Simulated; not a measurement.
# YbRb2N2, r2SCAN: a self-consistent calculation at fixed positions

Program: an electronic-structure code (development build), plane waves with its own PAW datasets. The cell is a known structure type with other elements put in, then strained and with its atoms displaced. It was generated, and needn't be a real material.

## Input

Lengths are in Å, energies in eV and positions fractional. Keys for the starting density, mixing and convergence are left out.

```yaml
crystal:
  lattice:
    - [2.433434, 4.207016, -0.02205]
    - [-2.42839, 4.204104, -0.002387]
    - [-0.031811, -0.022825, 7.852343]
  atoms:
    - { symbol: Yb, position: [0.942886, 0.047566, 0.007539] }
    - { symbol: Rb, position: [0.6888, 0.711503, 0.240799] }
    - { symbol: Rb, position: [0.270659, 0.372332, 0.794488] }
    - { symbol: "N", position: [0.643901, 0.664507, 0.629136] }
    - { symbol: "N", position: [0.378101, 0.287575, 0.374532] }
kpoints:
  mp_grid: { grid: [4, 4, 3], shift: [0.5, 0.0, 0.0] }
magnetization:
  spin_polarized: false
scf:
  occupations: { method: fermi_dirac }
  lower_state_search: standard
hamiltonian:
  pseudopotentials: { kind: paw }
  xc: r2scan
basis:
  ecutwfc: 500
```

## Result

- Free energy: -21120.1631 eV per cell, -4224.0326 eV per atom (its zero depends on the PAW datasets)
- Energy extrapolated to zero smearing: -21120.0336 eV per cell
- Valence electrons: 52
- k-points at the start of the run: 24
- Spin: not polarised

Electrons near each atom are the smooth valence density's integral over a sphere (radii in Å: Yb 1.40, Rb 1.40, N 1.02). The spheres may overlap, only waves up to 11 Å⁻¹ are summed, and the values aren't ionic charges.

| Atom | Electrons |
|---|---|
| Yb 1 | 21.99 |
| Rb 2 | 7.51 |
| Rb 3 | 7.50 |
| N 4 | 4.22 |
| N 5 | 4.24 |

Long-wave Fourier components of the smooth valence density, as its integral over the cell times exp(-iG·r), in electrons:

| h k l | d, Å | Re | Im |
|---|---|---|---|
| 0 0 1 | 7.852 | 17.8 | -1.27 |
| 1 0 0 | 4.211 | 9.31 | 6.79 |
| 0 1 0 | 4.207 | 9.71 | -4.69 |
| 1 1 0 | 4.205 | 7.19 | 1.96 |
| 0 0 2 | 3.926 | 8.37 | 0.49 |
| 1 0 -1 | 3.727 | 14.4 | 4.35 |
| 1 1 -1 | 3.716 | 21.1 | 1.54 |
| 0 1 1 | 3.715 | 21.4 | -9.57 |
| 0 1 -1 | 3.702 | 15.2 | -1.88 |
| 1 1 1 | 3.698 | 17.6 | 2.80 |
| 1 0 1 | 3.696 | 26.1 | 5.80 |
| 1 0 -2 | 2.886 | 9.48 | 7.04 |
| 1 1 -2 | 2.878 | 28.9 | 3.72 |
| 0 1 2 | 2.876 | 26.1 | -8.15 |

This state isn't known to be the ground state.
